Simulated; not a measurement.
# V2Li2O4, PBEsol +U: a self-consistent calculation at fixed positions

Program: an electronic-structure code (development build), plane waves with its own PAW datasets. The cell is a known structure type with other elements put in, at an estimated volume. It was generated, and needn't be a real material.

## Input

Lengths are in Å, energies in eV and positions fractional. Keys for the starting density, mixing and convergence are left out.

```yaml
crystal:
  lattice:
    - [1.52388109, 2.63944147, 0.0]
    - [-3.04776017, 3.51925496, 4.81048726]
    - [1.52388109, 0.87981349, 4.81048726]
  symmetry: { detect: false, time_reversal: true }
  atoms:
    - { symbol: V, position: [0.0, 0.0, 0.0], spin: 2.0 }
    - { symbol: V, position: [0.5, 0.5, 0.5], spin: 2.0 }
    - { symbol: Li, position: [0.25, 0.25, 0.25] }
    - { symbol: Li, position: [0.75, 0.75, 0.75] }
    - { symbol: O, position: [0.125, 0.625, 0.125] }
    - { symbol: O, position: [0.625, 0.125, 0.625] }
    - { symbol: O, position: [0.375, 0.875, 0.375] }
    - { symbol: O, position: [0.875, 0.375, 0.875] }
kpoints:
  mp_grid: { grid: [6, 4, 5], shift: [0.5, 0.5, 0.5] }
magnetization:
  spin_polarized: true
scf:
  occupations: { method: gaussian, width: 0.2046 }
  lower_state_search: standard
hamiltonian:
  pseudopotentials: { kind: paw }
  xc: pbesol
  hubbard:
    projectors: all-electron-ortho-atomic
    sites: [{ species: V, l: d, u_eff: 6.7 }]
basis:
  ecutwfc: 420
```

## Result

- Free energy: -8419.2134 eV per cell, -1052.4017 eV per atom (its zero depends on the PAW datasets)
- Energy extrapolated to zero smearing: -8419.2134 eV per cell
- Valence electrons: 56
- k-points at the start of the run: 60
- Spin: collinear
- Total spin moment of the cell: about 0.0 μB

Electrons near each atom are the smooth valence density's integral over a sphere (radii in Å: V 1.40, Li 1.40, O 0.95). The spheres may overlap, only waves up to 11 Å⁻¹ are summed, and the values aren't ionic charges. The spin moments are the program's own, from other spheres that don't overlap.

| Atom | Electrons | Spin moment, μB |
|---|---|---|
| V 1 | 12.19 | 1.66 |
| V 2 | 12.19 | -1.66 |
| Li 3 | 3.33 | 0.00 |
| Li 4 | 3.33 | 0.00 |
| O 5 | 5.69 | 0.01 |
| O 6 | 5.69 | -0.01 |
| O 7 | 5.69 | -0.01 |
| O 8 | 5.69 | 0.01 |

Long-wave Fourier components of the smooth valence density, as its integral over the cell times exp(-iG·r), in electrons:

| h k l | d, Å | Re | Im |
|---|---|---|---|
| 0 1 1 | 4.811 | 16.2 | 0.00 |
| 1 1 0 | 2.596 | 11.1 | 0.00 |
| 1 0 1 | 2.596 | 11.1 | 0.00 |
| 0 2 0 | 2.596 | 11.1 | 0.00 |
| 1 2 1 | 2.479 | 1.91 | 0.00 |
| 1 -1 0 | 2.479 | 1.91 | 0.00 |
| 0 1 -1 | 2.479 | 1.90 | 0.00 |
| 0 2 2 | 2.405 | 2.23 | 0.00 |
| 1 0 -1 | 2.130 | 28.5 | 0.00 |
| 1 1 2 | 2.130 | 28.5 | 0.00 |
| 0 3 1 | 2.130 | 28.4 | 0.00 |
| 1 3 2 | 1.948 | 8.22 | 0.00 |
| 1 -2 -1 | 1.948 | 8.22 | 0.00 |
| 0 0 2 | 1.948 | 8.21 | 0.00 |

This state isn't known to be the ground state.
